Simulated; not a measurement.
# CrF6Cs2, PBE: a self-consistent calculation at fixed positions

Program: an electronic-structure code (development build), plane waves with its own PAW datasets. The cell is a known structure type with other elements put in, at an estimated volume. It was generated, and needn't be a real material.

## Input

Lengths are in Å, energies in eV and positions fractional. Keys for the starting density, mixing and convergence are left out.

```yaml
crystal:
  lattice:
    - [3.183548, 5.514062, 0.0]
    - [-3.183548, 5.514062, 0.0]
    - [0.0, 0.0, 5.002217]
  atoms:
    - { symbol: Cr, position: [0.0, 0.0, 0.0] }
    - { symbol: F, position: [0.136, 0.728, 0.2] }
    - { symbol: F, position: [0.136, 0.136, 0.2] }
    - { symbol: F, position: [0.728, 0.136, 0.2] }
    - { symbol: F, position: [0.864, 0.272, 0.8] }
    - { symbol: F, position: [0.272, 0.864, 0.8] }
    - { symbol: F, position: [0.864, 0.864, 0.8] }
    - { symbol: Cs, position: [0.33333, 0.33334, 0.69] }
    - { symbol: Cs, position: [0.66667, 0.66666, 0.31] }
kpoints:
  mp_grid: { grid: [3, 3, 4], shift: [0.0, 0.0, 0.0] }
magnetization:
  spin_polarized: true
  magnetic_field: 3.36
scf:
  occupations: { method: fermi_dirac }
hamiltonian:
  pseudopotentials: { kind: paw }
  xc: pbe
basis:
  ecutwfc: 420
```

## Result

- Free energy: -19577.5464 eV per cell, -2175.2829 eV per atom (its zero depends on the PAW datasets)
- Energy extrapolated to zero smearing: -19577.4527 eV per cell
- Valence electrons: 74
- k-points at the start of the run: 10
- Spin: collinear
- Total spin moment of the cell: about 2.0 μB

Electrons near each atom are the smooth valence density's integral over a sphere (radii in Å: Cr 1.40, F 0.96, Cs 1.40). The spheres may overlap, only waves up to 11 Å⁻¹ are summed, and the values aren't ionic charges. The spin moments are the program's own, from other spheres that don't overlap.

| Atom | Electrons | Spin moment, μB |
|---|---|---|
| Cr 1 | 15.66 | 1.56 |
| F 2 | 6.72 | 0.01 |
| F 3 | 6.72 | 0.01 |
| F 4 | 6.72 | 0.01 |
| F 5 | 6.72 | 0.01 |
| F 6 | 6.72 | 0.01 |
| F 7 | 6.72 | 0.01 |
| Cs 8 | 6.68 | 0.00 |
| Cs 9 | 6.68 | 0.00 |

Long-wave Fourier components of the smooth valence density, as the integral over the cell of the density times exp(-iG·r), in electrons:

| h k l | d, Å | Re | Im |
|---|---|---|---|
| 0 1 0 | 5.514 | 21.2 | 0.00 |
| 1 0 0 | 5.514 | 21.2 | 0.00 |
| 1 1 0 | 5.514 | 21.2 | 0.00 |
| 0 0 1 | 5.002 | 19.3 | 0.00 |
| 1 1 1 | 3.705 | 15.2 | 0.00 |
| 1 1 -1 | 3.705 | 17.0 | 0.00 |
| 0 1 1 | 3.705 | 17.0 | 0.00 |
| 0 1 -1 | 3.705 | 15.2 | 0.00 |
| 1 0 1 | 3.705 | 17.0 | 0.00 |
| 1 0 -1 | 3.705 | 15.2 | 0.00 |
| 1 2 0 | 3.183 | 8.49 | 0.00 |
| 2 1 0 | 3.183 | 8.49 | 0.00 |
| 1 -1 0 | 3.183 | 8.49 | 0.00 |
| 0 2 0 | 2.757 | -6.84 | 0.00 |

This state isn't known to be the ground state.
